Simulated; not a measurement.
# Sr3Cr2O8, a composed functional: a self-consistent calculation at fixed positions

Program: an electronic-structure code (development build), plane waves with its own PAW datasets. The cell is strained, with displaced atoms. It was generated, and needn't be a real material.

## Input

Lengths are in Å, energies in eV and positions fractional. Keys for the starting density, mixing and convergence are left out.

```yaml
crystal:
  lattice:
    - [2.770728, 4.777133, -0.006786]
    - [-2.74868, 4.764403, -0.000522]
    - [-0.01494, -3.185625, 6.68321]
  atoms:
    - { symbol: Sr, position: [0.008917, 0.007492, 0.011823] }
    - { symbol: Sr, position: [0.189419, 0.204615, 0.593878] }
    - { symbol: Sr, position: [0.79499, 0.796247, 0.38233] }
    - { symbol: Cr, position: [0.424301, 0.385711, 0.208817] }
    - { symbol: Cr, position: [0.569875, 0.623911, 0.776957] }
    - { symbol: O, position: [0.325164, 0.32447, 0.979017] }
    - { symbol: O, position: [0.686327, 0.681446, 0.028801] }
    - { symbol: O, position: [0.725703, 0.229191, 0.685928] }
    - { symbol: O, position: [0.738112, 0.720756, 0.698676] }
    - { symbol: O, position: [0.224212, 0.740806, 0.678201] }
    - { symbol: O, position: [0.23651, 0.792878, 0.307032] }
    - { symbol: O, position: [0.76728, 0.276969, 0.312444] }
    - { symbol: O, position: [0.26352, 0.283855, 0.319176] }
kpoints:
  mp_grid: { grid: [4, 4, 3], shift: [0.0, 0.5, 0.0] }
magnetization:
  spin_polarized: false
scf:
  occupations: { method: fermi_dirac }
  lower_state_search: "off"
hamiltonian:
  pseudopotentials: { kind: paw }
  xc: { exchange: { rpbe: 0.55, b88: 0.45 }, correlation: pbe }
basis:
  ecutwfc: 420
```

## Result

- Free energy: -21989.9906 eV per cell, -1691.5377 eV per atom (its zero depends on the PAW datasets)
- Energy extrapolated to zero smearing: -21989.8286 eV per cell
- Valence electrons: 106
- k-points at the start of the run: 24
- Spin: not polarised

Electrons near each atom are the smooth valence density's integral over a sphere (radii in Å: Sr 1.40, Cr 1.40, O 0.95). The spheres may overlap, only waves up to 11 Å⁻¹ are summed, and the values aren't ionic charges.

| Atom | Electrons |
|---|---|
| Sr 1 | 8.03 |
| Sr 2 | 8.11 |
| Sr 3 | 8.10 |
| Cr 4 | 16.39 |
| Cr 5 | 16.39 |
| O 6 | 5.86 |
| O 7 | 5.71 |
| O 8 | 5.63 |
| O 9 | 5.79 |
| O 10 | 5.78 |
| O 11 | 5.64 |
| O 12 | 5.80 |
| O 13 | 5.69 |

Long-wave Fourier components of the smooth valence density, as its integral over the cell times exp(-iG·r), in electrons:

| h k l | d, Å | Re | Im |
|---|---|---|---|
| 0 0 1 | 6.681 | -1.33 | -1.68 |
| 1 0 0 | 4.653 | -13.4 | -0.40 |
| 1 1 -1 | 4.643 | -16.1 | 0.94 |
| 0 1 0 | 4.640 | -11.8 | 0.21 |
| 1 0 -1 | 4.324 | 5.07 | 1.91 |
| 1 1 0 | 4.305 | 7.55 | -0.49 |
| 0 1 -1 | 4.304 | 11.1 | 0.70 |
| 1 1 -2 | 3.458 | -16.2 | 2.74 |
| 1 0 1 | 3.457 | -15.7 | -1.04 |
| 0 1 1 | 3.456 | -18.2 | -0.01 |
| 0 0 2 | 3.340 | -21.4 | -2.35 |
| 1 0 -2 | 3.078 | 20.8 | -3.14 |
| 1 1 1 | 3.067 | 20.5 | 0.65 |
| 0 1 -2 | 3.066 | 19.5 | -3.56 |

This state isn't known to be the ground state.
